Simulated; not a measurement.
# RhF6O2, a composed functional: a self-consistent calculation at fixed positions

Program: an electronic-structure code (development build), plane waves with its own PAW datasets. The cell is strained, with displaced atoms. It was generated, and needn't be a real material.

## Input

Lengths are in Å, energies in eV and positions fractional. Keys for the starting density, mixing and convergence are left out.

```yaml
crystal:
  lattice:
    - [4.855288, -0.074503, 0.045907]
    - [0.962905, 4.977311, -0.044161]
    - [0.059991, 0.964945, 4.909471]
  atoms:
    - { symbol: Rh, position: [0.979585, 0.985391, 0.992424] }
    - { symbol: F, position: [0.066214, 0.244762, 0.669109] }
    - { symbol: F, position: [0.939355, 0.72483, 0.329069] }
    - { symbol: O, position: [0.528195, 0.588031, 0.548218] }
    - { symbol: O, position: [0.44854, 0.443299, 0.457888] }
    - { symbol: F, position: [0.231712, 0.688485, 0.906426] }
    - { symbol: F, position: [0.793709, 0.282115, 0.112341] }
    - { symbol: F, position: [0.26854, 0.051077, 0.222888] }
    - { symbol: F, position: [0.70428, 0.952489, 0.808767] }
kpoints:
  mp_grid: { grid: [4, 4, 4], shift: [0.5, 0.5, 0.5] }
magnetization:
  spin_polarized: false
scf:
  occupations: { method: fermi_dirac, width: 0.0888 }
  lower_state_search: "off"
hamiltonian:
  pseudopotentials: { kind: paw }
  xc: { exchange: b88, correlation: none }
basis:
  ecutwfc: 420
```

## Result

- Free energy: -12271.1545 eV per cell, -1363.4616 eV per atom (its zero depends on the PAW datasets)
- Energy extrapolated to zero smearing: -12270.9859 eV per cell
- Valence electrons: 71
- k-points at the start of the run: 32
- Spin: not polarised

Electrons near each atom are the smooth valence density's integral over a sphere (radii in Å: Rh 1.40, F 0.96, O 0.95). The spheres may overlap, only waves up to 11 Å⁻¹ are summed, and the values aren't ionic charges.

| Atom | Electrons |
|---|---|
| Rh 1 | 17.56 |
| F 2 | 6.61 |
| F 3 | 6.61 |
| O 4 | 6.32 |
| O 5 | 6.33 |
| F 6 | 6.65 |
| F 7 | 6.69 |
| F 8 | 6.63 |
| F 9 | 6.80 |

Long-wave Fourier components of the smooth valence density, as its integral over the cell times exp(-iG·r), in electrons:

| h k l | d, Å | Re | Im |
|---|---|---|---|
| 0 0 1 | 4.919 | 11.2 | -0.23 |
| 0 1 0 | 4.908 | 12.2 | 1.54 |
| 1 0 0 | 4.781 | 15.3 | 0.28 |
| 0 1 1 | 3.843 | 19.4 | 1.65 |
| 1 1 0 | 3.769 | 18.0 | 1.65 |
| 1 0 -1 | 3.453 | 16.1 | 3.88 |
| 1 0 1 | 3.404 | 14.4 | 1.36 |
| 1 1 1 | 3.198 | 10.9 | 4.09 |
| 0 1 -1 | 3.195 | 19.6 | 0.12 |
| 1 -1 0 | 3.160 | 12.8 | 3.36 |
| 1 -1 -1 | 2.827 | 12.4 | 0.63 |
| 1 1 -1 | 2.821 | 14.0 | 3.28 |
| 1 -1 1 | 2.517 | -24.9 | 2.62 |
| 0 0 2 | 2.459 | 3.97 | 1.84 |

This state isn't known to be the ground state.
